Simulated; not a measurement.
# KBrO3, PBE: a self-consistent calculation at fixed positions

Program: an electronic-structure code (development build), plane waves with its own PAW datasets. The cell matches entry 2107280 of the Crystallography Open Database, at 0.973 times its volume per atom.

## Input

Lengths are in Å, energies in eV and positions fractional. Keys for the starting density, mixing and convergence are left out.

```yaml
crystal:
  lattice:
    - [2.977854, 1.719262, 2.695913]
    - [-2.977854, 1.719262, 2.695913]
    - [0.0, -3.438533, 2.695913]
  atoms:
    - { symbol: K, position: [0.0, 0.0, 0.0] }
    - { symbol: Br, position: [0.483, 0.483, 0.483] }
    - { symbol: O, position: [0.544, 0.116, 0.544] }
    - { symbol: O, position: [0.544, 0.544, 0.116] }
    - { symbol: O, position: [0.116, 0.544, 0.544] }
kpoints:
  mp_grid: { grid: [4, 4, 4], shift: [0.5, 0.5, 0.5] }
magnetization:
  spin_polarized: false
scf:
  occupations: { method: fermi_dirac }
  lower_state_search: "off"
hamiltonian:
  pseudopotentials: { kind: paw }
  xc: pbe
basis:
  ecutwfc: 420
```

## Result

- Free energy: -6018.6391 eV per cell, -1203.7278 eV per atom (its zero depends on the PAW datasets)
- Energy extrapolated to zero smearing: -6018.6391 eV per cell
- Valence electrons: 34
- k-points at the start of the run: 10
- Spin: not polarised

Electrons near each atom are the smooth valence density's integral over a sphere (radii in Å: K 1.40, Br 1.40, O 0.95). The spheres may overlap, only waves up to 11 Å⁻¹ are summed, and the values aren't ionic charges.

| Atom | Electrons |
|---|---|
| K 1 | 7.81 |
| Br 2 | 8.85 |
| O 3 | 5.81 |
| O 4 | 5.81 |
| O 5 | 5.81 |

Long-wave Fourier components of the smooth valence density, as its integral over the cell times exp(-iG·r), in electrons:

| h k l | d, Å | Re | Im |
|---|---|---|---|
| 0 1 0 | 4.349 | -3.78 | -1.02 |
| 1 0 0 | 4.349 | -3.78 | -1.02 |
| 0 0 1 | 4.349 | -3.78 | -1.02 |
| 0 1 1 | 3.182 | 6.97 | 5.92 |
| 1 0 1 | 3.182 | 6.97 | 5.92 |
| 1 1 0 | 3.182 | 6.97 | 5.92 |
| 0 1 -1 | 2.978 | 3.85 | 0.00 |
| 1 0 -1 | 2.978 | 3.85 | 0.00 |
| 1 -1 0 | 2.978 | 3.85 | 0.00 |
| 1 1 1 | 2.696 | 6.19 | -12.4 |
| 1 1 -1 | 2.457 | 11.9 | -4.55 |
| 1 -1 1 | 2.457 | 11.9 | -4.55 |
| 1 -1 -1 | 2.457 | 11.9 | 4.55 |
| 0 2 0 | 2.174 | 10.5 | -6.82 |

This state isn't known to be the ground state.
